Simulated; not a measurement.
# Pr4S8, LDA: a self-consistent calculation at fixed positions

Program: an electronic-structure code (development build), plane waves with its own PAW datasets. The cell is a known structure type with other elements put in, at an estimated volume. It was generated, and needn't be a real material.

## Input

Lengths are in Å, energies in eV and positions fractional. Keys for the starting density, mixing and convergence are left out.

```yaml
crystal:
  lattice:
    - [6.075169, 0.0, 0.0]
    - [0.0, 6.075169, 0.0]
    - [0.0, 0.0, 6.075169]
  atoms:
    - { symbol: Pr, position: [0.0, 0.0, 0.0] }
    - { symbol: Pr, position: [0.5, 0.0, 0.5] }
    - { symbol: Pr, position: [0.5, 0.5, 0.0] }
    - { symbol: Pr, position: [0.0, 0.5, 0.5] }
    - { symbol: S, position: [0.38831, 0.38831, 0.38831] }
    - { symbol: S, position: [0.11169, 0.61169, 0.88831] }
    - { symbol: S, position: [0.88831, 0.11169, 0.61169] }
    - { symbol: S, position: [0.61169, 0.88831, 0.11169] }
    - { symbol: S, position: [0.61169, 0.61169, 0.61169] }
    - { symbol: S, position: [0.88831, 0.38831, 0.11169] }
    - { symbol: S, position: [0.11169, 0.88831, 0.38831] }
    - { symbol: S, position: [0.38831, 0.11169, 0.88831] }
kpoints:
  mp_grid: { grid: [3, 3, 3], shift: [0.0, 0.0, 0.0] }
magnetization:
  spin_polarized: false
scf:
  occupations: { method: cold, width: 0.0136 }
  lower_state_search: "off"
hamiltonian:
  pseudopotentials: { kind: paw }
  xc: lda
basis:
  ecutwfc: 420
```

## Result

- Free energy: -33976.3044 eV per cell, -2831.3587 eV per atom (its zero depends on the PAW datasets)
- Energy extrapolated to zero smearing: -33976.3043 eV per cell
- Valence electrons: 100
- k-points at the start of the run: 4
- Spin: not polarised

Electrons near each atom are the smooth valence density's integral over a sphere (radii in Å: Pr 1.40, S 1.32). The spheres may overlap, only waves up to 11 Å⁻¹ are summed, and the values aren't ionic charges.

| Atom | Electrons |
|---|---|
| Pr 1 | 10.84 |
| Pr 2 | 10.84 |
| Pr 3 | 10.84 |
| Pr 4 | 10.84 |
| S 5 | 5.60 |
| S 6 | 5.60 |
| S 7 | 5.60 |
| S 8 | 5.60 |
| S 9 | 5.60 |
| S 10 | 5.60 |
| S 11 | 5.60 |
| S 12 | 5.60 |

Long-wave Fourier components of the smooth valence density, as its integral over the cell times exp(-iG·r), in electrons:

| h k l | d, Å | Re | Im |
|---|---|---|---|
| 1 1 1 | 3.507 | 15.8 | 0.00 |
| 1 1 -1 | 3.507 | 15.8 | 0.00 |
| 1 -1 1 | 3.507 | 15.8 | 0.00 |
| 1 -1 -1 | 3.507 | 15.8 | 0.00 |
| 0 0 2 | 3.038 | 26.2 | 0.00 |
| 0 2 0 | 3.038 | 26.2 | 0.00 |
| 2 0 0 | 3.038 | 26.2 | 0.00 |
| 0 2 1 | 2.717 | 11.4 | 0.00 |
| 0 2 -1 | 2.717 | -11.4 | 0.00 |
| 1 0 2 | 2.717 | 11.4 | 0.00 |
| 1 0 -2 | 2.717 | -11.4 | 0.00 |
| 2 1 0 | 2.717 | 11.4 | 0.00 |
| 2 -1 0 | 2.717 | -11.4 | 0.00 |
| 1 1 2 | 2.480 | -6.98 | 0.00 |

This state isn't known to be the ground state.
